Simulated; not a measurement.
# Rh2Ga6, PBE: a self-consistent calculation at fixed positions

Program: an electronic-structure code (development build), plane waves with its own PAW datasets. The cell matches entry 3000399 of the Crystallography Open Database, at 0.978 times its volume per atom.

## Input

Lengths are in Å, energies in eV and positions fractional. Keys for the starting density, mixing and convergence are left out.

```yaml
crystal:
  lattice:
    - [3.187873, 0.0, 0.0]
    - [1.593936, -4.549439, 0.0]
    - [0.0, 0.0, -8.395612]
  atoms:
    - { symbol: Rh, position: [0.2357, 0.5286, 0.636] }
    - { symbol: Rh, position: [0.7643, 0.4714, 0.136] }
    - { symbol: Ga, position: [0.636, 0.728, 0.419] }
    - { symbol: Ga, position: [0.364, 0.272, 0.919] }
    - { symbol: Ga, position: [0.9507, 0.0986, 0.642] }
    - { symbol: Ga, position: [0.0493, 0.9014, 0.142] }
    - { symbol: Ga, position: [0.6329, 0.7342, 0.841] }
    - { symbol: Ga, position: [0.3671, 0.2658, 0.341] }
kpoints:
  mp_grid: { grid: [6, 4, 2], shift: [0.0, 0.5, 0.5] }
magnetization:
  spin_polarized: false
scf:
  occupations: { method: fermi_dirac }
  lower_state_search: "off"
hamiltonian:
  pseudopotentials: { kind: paw }
  xc: pbe
basis:
  ecutwfc: 420
```

## Result

- Free energy: -35507.2568 eV per cell, -4438.4071 eV per atom (its zero depends on the PAW datasets)
- Energy extrapolated to zero smearing: -35507.2173 eV per cell
- Valence electrons: 112
- k-points at the start of the run: 12
- Spin: not polarised

Electrons near each atom are the smooth valence density's integral over a sphere (radii in Å: Rh 1.40, Ga 1.40). The spheres may overlap, only waves up to 11 Å⁻¹ are summed, and the values aren't ionic charges.

| Atom | Electrons |
|---|---|
| Rh 1 | 16.58 |
| Rh 2 | 16.58 |
| Ga 3 | 12.26 |
| Ga 4 | 12.26 |
| Ga 5 | 12.16 |
| Ga 6 | 12.16 |
| Ga 7 | 12.28 |
| Ga 8 | 12.28 |

Long-wave Fourier components of the smooth valence density, as the integral over the cell of the density times exp(-iG·r), in electrons:

| h k l | d, Å | Re | Im |
|---|---|---|---|
| 0 1 0 | 4.549 | -14.6 | 0.00 |
| 0 0 2 | 4.198 | -5.80 | -9.80 |
| 0 1 1 | 4.000 | -1.51 | -2.29 |
| 0 1 -1 | 4.000 | 1.51 | -2.29 |
| 0 1 2 | 3.085 | -0.75 | 3.01 |
| 0 1 -2 | 3.085 | -0.75 | -3.01 |
| 1 0 0 | 3.009 | -4.98 | 0.00 |
| 1 1 0 | 3.009 | -4.98 | 0.00 |
| 1 0 1 | 2.832 | 6.70 | 5.47 |
| 1 0 -1 | 2.832 | -6.70 | 5.47 |
| 1 1 1 | 2.832 | -6.69 | -5.47 |
| 1 1 -1 | 2.832 | 6.69 | -5.47 |
| 1 0 2 | 2.445 | -4.53 | -35.3 |
| 1 0 -2 | 2.445 | -4.53 | 35.3 |

This state isn't known to be the ground state.
